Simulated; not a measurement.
# Nb2MnBa3O9, r2SCAN: a self-consistent calculation at fixed positions

Program: an electronic-structure code (development build), plane waves with its own PAW datasets. The cell is a slab in vacuum. It was generated, and needn't be a real material.

## Input

Lengths are in Å, energies in eV and positions fractional. Keys for the starting density, mixing and convergence are left out.

```yaml
crystal:
  lattice:
    - [5.679053, 0.0, 0.0]
    - [0.215951, 7.183394, 0.0]
    - [0.0, 0.0, 15.723588]
  atoms:
    - { symbol: Nb, position: [0.701533, 0.178556, 0.252269] }
    - { symbol: Nb, position: [0.699721, 0.816521, 0.034309] }
    - { symbol: Mn, position: [0.203084, 0.483676, 0.142806] }
    - { symbol: Ba, position: [0.209231, 0.00489, 0.140672] }
    - { symbol: Ba, position: [0.696281, 0.650933, 0.259576] }
    - { symbol: Ba, position: [0.693981, 0.339469, 0.02223] }
    - { symbol: O, position: [0.935609, 0.980503, 0.312061] }
    - { symbol: O, position: [0.694857, 0.004049, 0.133821] }
    - { symbol: O, position: [0.461434, 0.985296, 0.313919] }
    - { symbol: O, position: [0.466278, 0.331238, 0.200544] }
    - { symbol: O, position: [0.20165, 0.321825, 0.021475] }
    - { symbol: O, position: [0.922797, 0.317338, 0.203194] }
    - { symbol: O, position: [0.194277, 0.689353, 0.260683] }
    - { symbol: O, position: [0.927034, 0.672964, 0.082365] }
    - { symbol: O, position: [0.444566, 0.677314, 0.083164] }
kpoints:
  mp_grid: { grid: [3, 3, 1], shift: [0.5, 0.5, 0.0] }
magnetization:
  spin_polarized: false
scf:
  occupations: { method: gaussian, width: 0.0112 }
  lower_state_search: "off"
hamiltonian:
  pseudopotentials: { kind: paw }
  xc: r2scan
basis:
  ecutwfc: 500
```

## Result

- Free energy: -36042.4312 eV per cell, -2402.8287 eV per atom (its zero depends on the PAW datasets)
- Energy extrapolated to zero smearing: -36042.4292 eV per cell
- Valence electrons: 125
- k-points at the start of the run: 5
- Spin: not polarised

Electrons near each atom are the smooth valence density's integral over a sphere (radii in Å: Nb 1.40, Mn 1.40, Ba 1.40, O 0.95). The spheres may overlap, only waves up to 11 Å⁻¹ are summed, and the values aren't ionic charges.

| Atom | Electrons |
|---|---|
| Nb 1 | 11.84 |
| Nb 2 | 11.82 |
| Mn 3 | 14.14 |
| Ba 4 | 7.35 |
| Ba 5 | 7.33 |
| Ba 6 | 7.31 |
| O 7 | 5.44 |
| O 8 | 5.66 |
| O 9 | 5.43 |
| O 10 | 5.74 |
| O 11 | 5.50 |
| O 12 | 5.78 |
| O 13 | 5.41 |
| O 14 | 5.73 |
| O 15 | 5.65 |

Long-wave Fourier components of the smooth valence density, as its integral over the cell times exp(-iG·r), in electrons:

| h k l | d, Å | Re | Im |
|---|---|---|---|
| 0 0 1 | 15.724 | 54.7 | -84.5 |
| 0 0 2 | 7.862 | -18.8 | -42.3 |
| 0 1 0 | 7.183 | -2.74 | -0.39 |
| 0 1 1 | 6.534 | -15.0 | 0.75 |
| 0 1 -1 | 6.534 | -9.77 | 2.66 |
| 1 0 0 | 5.676 | -4.53 | 10.1 |
| 1 0 1 | 5.339 | 2.46 | 4.24 |
| 1 0 -1 | 5.339 | -5.83 | 0.15 |
| 0 1 2 | 5.303 | -5.87 | 24.3 |
| 0 1 -2 | 5.303 | -5.86 | -6.41 |
| 0 0 3 | 5.241 | 1.50 | -0.93 |
| 1 0 2 | 4.602 | -8.22 | -0.70 |
| 1 0 -2 | 4.602 | 6.98 | 1.96 |
| 1 1 0 | 4.520 | -5.97 | 16.8 |

This state isn't known to be the ground state.
